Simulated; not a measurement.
# O6HSr2Co, PBE +U: a self-consistent calculation at fixed positions

Program: an electronic-structure code (development build), plane waves with its own PAW datasets. The cell is a known structure type with other elements put in, at an estimated volume. It was generated, and needn't be a real material.

## Input

Lengths are in Å, energies in eV and positions fractional. Keys for the starting density, mixing and convergence are left out.

```yaml
crystal:
  lattice:
    - [0.0, 5.43075387, 0.0]
    - [5.43075387, 0.0, 0.0]
    - [2.71537693, 2.71537693, -3.86659388]
  symmetry: { detect: false, time_reversal: true }
  atoms:
    - { symbol: O, position: [0.227, 0.289, 0.0] }
    - { symbol: O, position: [0.289, 0.773, 0.0] }
    - { symbol: O, position: [0.773, 0.711, 0.0] }
    - { symbol: O, position: [0.711, 0.227, 0.0] }
    - { symbol: O, position: [0.255, 0.255, 0.49] }
    - { symbol: O, position: [0.745, 0.745, 0.51] }
    - { symbol: H, position: [0.5, 0.5, 0.0] }
    - { symbol: Sr, position: [0.75, 0.25, 0.5] }
    - { symbol: Sr, position: [0.25, 0.75, 0.5] }
    - { symbol: Co, position: [0.0, 0.0, 0.0], spin: 3.0 }
kpoints:
  mp_grid: { grid: [4, 4, 5], shift: [0.5, 0.5, 0.0] }
magnetization:
  spin_polarized: true
scf:
  occupations: { method: fermi_dirac }
  lower_state_search: "off"
hamiltonian:
  pseudopotentials: { kind: paw }
  xc: pbe
  hubbard:
    projectors: all-electron-ortho-atomic
    sites: [{ l: d, u: 4.88, j: 0.88, site: 9 }]
basis:
  ecutwfc: 420
```

## Result

- Free energy: -15628.2415 eV per cell, -1562.8242 eV per atom (its zero depends on the PAW datasets)
- Energy extrapolated to zero smearing: -15628.1457 eV per cell
- Valence electrons: 74
- k-points at the start of the run: 40
- Spin: collinear
- Total spin moment of the cell: about -2.0 μB

Electrons near each atom are the smooth valence density's integral over a sphere (radii in Å: O 0.95, H 0.66, Sr 1.40, Co 1.39). The spheres may overlap, only waves up to 11 Å⁻¹ are summed, and the values aren't ionic charges. The spin moments are the program's own, from other spheres that don't overlap.

| Atom | Electrons | Spin moment, μB |
|---|---|---|
| O 1 | 5.46 | -0.59 |
| O 2 | 5.46 | -0.59 |
| O 3 | 5.46 | -0.59 |
| O 4 | 5.46 | -0.59 |
| O 5 | 5.47 | -0.58 |
| O 6 | 5.47 | -0.58 |
| H 7 | 0.33 | 0.07 |
| Sr 8 | 8.05 | 0.00 |
| Sr 9 | 8.05 | 0.00 |
| Co 10 | 17.16 | 1.77 |

Eigenvalues of the Hubbard occupation matrices (spin up; spin down):

- Co 10 3d: 0.80 0.80 0.97 0.97 0.99; 0.10 0.25 0.27 1.00 1.00

Long-wave Fourier components of the smooth valence density, as its integral over the cell times exp(-iG·r), in electrons:

| h k l | d, Å | Re | Im |
|---|---|---|---|
| 0 1 0 | 4.444 | 12.3 | 0.00 |
| 1 0 0 | 4.444 | 12.3 | 0.00 |
| 0 1 1 | 4.444 | 12.3 | 0.00 |
| 1 0 1 | 4.444 | 12.3 | 0.00 |
| 0 0 1 | 3.867 | 12.4 | 0.00 |
| 1 1 1 | 3.840 | 11.6 | 0.00 |
| 1 -1 0 | 3.840 | 11.6 | 0.00 |
| 1 1 0 | 2.725 | 11.5 | 0.00 |
| 1 -1 1 | 2.725 | 11.5 | 0.00 |
| 1 -1 -1 | 2.725 | 11.5 | 0.00 |
| 1 1 2 | 2.725 | 11.5 | 0.00 |
| 0 2 1 | 2.715 | 13.4 | 0.00 |
| 2 0 1 | 2.715 | 13.3 | 0.00 |
| 0 1 -1 | 2.329 | 10.4 | 0.00 |

This state isn't known to be the ground state.
